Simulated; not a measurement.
# NdRhZr2F11, PBE: a self-consistent calculation at fixed positions

Program: an electronic-structure code (development build), plane waves with its own PAW datasets. The cell is a known structure type with other elements put in, then strained and with its atoms displaced. It was generated, and needn't be a real material.

## Input

Lengths are in Å, energies in eV and positions fractional. Keys for the starting density, mixing and convergence are left out.

```yaml
crystal:
  lattice:
    - [4.588378, 3.45302, 0.030663]
    - [4.507261, -3.343608, 0.062143]
    - [3.368923, 0.07393, -6.865178]
  atoms:
    - { symbol: Nd, position: [0.000938, 0.001744, 0.995541] }
    - { symbol: Rh, position: [0.003272, 0.999116, 0.494847] }
    - { symbol: Zr, position: [0.50531, 0.507056, 0.767907] }
    - { symbol: Zr, position: [0.500765, 0.486218, 0.236959] }
    - { symbol: F, position: [0.499596, 0.49571, 0.502348] }
    - { symbol: F, position: [0.330699, 0.666246, 0.998396] }
    - { symbol: F, position: [0.678536, 0.325743, 0.000115] }
    - { symbol: F, position: [0.245427, 0.251153, 0.350782] }
    - { symbol: F, position: [0.752117, 0.755723, 0.647592] }
    - { symbol: F, position: [0.268138, 0.272746, 0.88622] }
    - { symbol: F, position: [0.732402, 0.733931, 0.110949] }
    - { symbol: F, position: [0.222489, 0.806499, 0.693104] }
    - { symbol: F, position: [0.196255, 0.773409, 0.311555] }
    - { symbol: F, position: [0.773009, 0.194436, 0.312949] }
    - { symbol: F, position: [0.805904, 0.228252, 0.686104] }
kpoints:
  mp_grid: { grid: [4, 4, 3], shift: [0.5, 0.0, 0.0] }
magnetization:
  spin_polarized: false
scf:
  occupations: { method: fermi_dirac }
  lower_state_search: "off"
hamiltonian:
  pseudopotentials: { kind: paw }
  xc: pbe
basis:
  ecutwfc: 420
```

## Result

- Free energy: -31005.2889 eV per cell, -2067.0193 eV per atom (its zero depends on the PAW datasets)
- Energy extrapolated to zero smearing: -31004.8169 eV per cell
- Valence electrons: 132
- k-points at the start of the run: 24
- Spin: not polarised

Electrons near each atom are the smooth valence density's integral over a sphere (radii in Å: Nd 1.40, Rh 1.40, Zr 1.40, F 0.96). The spheres may overlap, only waves up to 11 Å⁻¹ are summed, and the values aren't ionic charges.

| Atom | Electrons |
|---|---|
| Nd 1 | 11.73 |
| Rh 2 | 16.46 |
| Zr 3 | 10.67 |
| Zr 4 | 10.64 |
| F 5 | 6.79 |
| F 6 | 6.83 |
| F 7 | 6.83 |
| F 8 | 6.76 |
| F 9 | 6.76 |
| F 10 | 6.81 |
| F 11 | 6.80 |
| F 12 | 6.76 |
| F 13 | 6.77 |
| F 14 | 6.78 |
| F 15 | 6.76 |

Long-wave Fourier components of the smooth valence density, as its integral over the cell times exp(-iG·r), in electrons:

| h k l | d, Å | Re | Im |
|---|---|---|---|
| 0 0 1 | 6.899 | -3.13 | 0.08 |
| 1 0 0 | 5.279 | -0.31 | 0.13 |
| 0 1 0 | 5.189 | -0.87 | -0.71 |
| 1 0 1 | 4.924 | -10.4 | 0.05 |
| 0 1 1 | 4.804 | -11.7 | -0.08 |
| 1 1 1 | 4.474 | -3.65 | -0.12 |
| 1 1 0 | 4.103 | 55.8 | 0.25 |
| 1 0 -1 | 3.713 | -6.87 | 0.27 |
| 0 1 -1 | 3.702 | -6.11 | 0.42 |
| 1 1 2 | 3.481 | 3.83 | 1.59 |
| 0 0 2 | 3.450 | 5.56 | 1.74 |
| 1 -1 0 | 3.397 | 34.8 | -0.19 |
| 1 0 2 | 3.359 | 39.1 | 1.15 |
| 0 1 2 | 3.305 | 37.4 | 0.41 |

This state isn't known to be the ground state.
